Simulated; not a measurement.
# Hg4Tb4, PBE: a self-consistent calculation at fixed positions

Program: an electronic-structure code (development build), plane waves with its own PAW datasets. The cell is strained, with displaced atoms. It was generated, and needn't be a real material.

## Input

Lengths are in Å, energies in eV and positions fractional. Keys for the starting density, mixing and convergence are left out.

```yaml
crystal:
  lattice:
    - [7.238198, 3.564246, 0.019828]
    - [-0.027062, 7.182617, 0.049096]
    - [-0.00236, 0.024548, 3.600092]
  atoms:
    - { symbol: Hg, position: [0.994246, 0.005002, 0.947048] }
    - { symbol: Hg, position: [0.979567, 0.53907, 0.920378] }
    - { symbol: Hg, position: [0.499601, 0.244053, 0.069808] }
    - { symbol: Hg, position: [0.503283, 0.780255, 0.056092] }
    - { symbol: Tb, position: [0.209854, 0.139877, 0.447941] }
    - { symbol: Tb, position: [0.251335, 0.638637, 0.494812] }
    - { symbol: Tb, position: [0.744182, 0.350178, 0.55852] }
    - { symbol: Tb, position: [0.758237, 0.857101, 0.567324] }
kpoints:
  mp_grid: { grid: [3, 3, 5], shift: [0.5, 0.5, 0.5] }
magnetization:
  spin_polarized: false
scf:
  occupations: { method: fermi_dirac }
  lower_state_search: "off"
hamiltonian:
  pseudopotentials: { kind: paw }
  xc: pbe
basis:
  ecutwfc: 420
```

## Result

- Free energy: -95011.1711 eV per cell, -11876.3964 eV per atom (its zero depends on the PAW datasets)
- Energy extrapolated to zero smearing: -95009.5871 eV per cell
- Valence electrons: 156
- k-points at the start of the run: 23
- Spin: not polarised

Electrons near each atom are the smooth valence density's integral over a sphere (radii in Å: Hg 1.40, Tb 1.40). The spheres may overlap, only waves up to 11 Å⁻¹ are summed, and the values aren't ionic charges.

| Atom | Electrons |
|---|---|
| Hg 1 | 18.86 |
| Hg 2 | 18.85 |
| Hg 3 | 18.74 |
| Hg 4 | 18.74 |
| Tb 5 | 16.96 |
| Tb 6 | 16.93 |
| Tb 7 | 16.98 |
| Tb 8 | 17.11 |

Long-wave Fourier components of the smooth valence density, as its integral over the cell times exp(-iG·r), in electrons:

| h k l | d, Å | Re | Im |
|---|---|---|---|
| 1 0 0 | 7.252 | 4.24 | 3.87 |
| 0 1 0 | 6.455 | 5.08 | 2.97 |
| 1 1 0 | 6.417 | 0.08 | 1.42 |
| 1 -1 0 | 4.024 | 0.35 | -2.09 |
| 2 1 0 | 3.997 | -2.51 | -3.81 |
| 2 0 0 | 3.626 | 5.67 | -1.60 |
| 0 0 1 | 3.600 | 2.37 | 6.05 |
| 1 2 0 | 3.591 | 3.54 | -15.3 |
| 0 2 0 | 3.228 | -11.5 | -3.67 |
| 1 0 -1 | 3.226 | 11.2 | -16.9 |
| 1 0 1 | 3.223 | -17.9 | 23.1 |
| 2 2 0 | 3.208 | 5.35 | 1.54 |
| 0 1 1 | 3.161 | -1.37 | -1.89 |
| 1 1 1 | 3.155 | -9.12 | 2.84 |

This state isn't known to be the ground state.
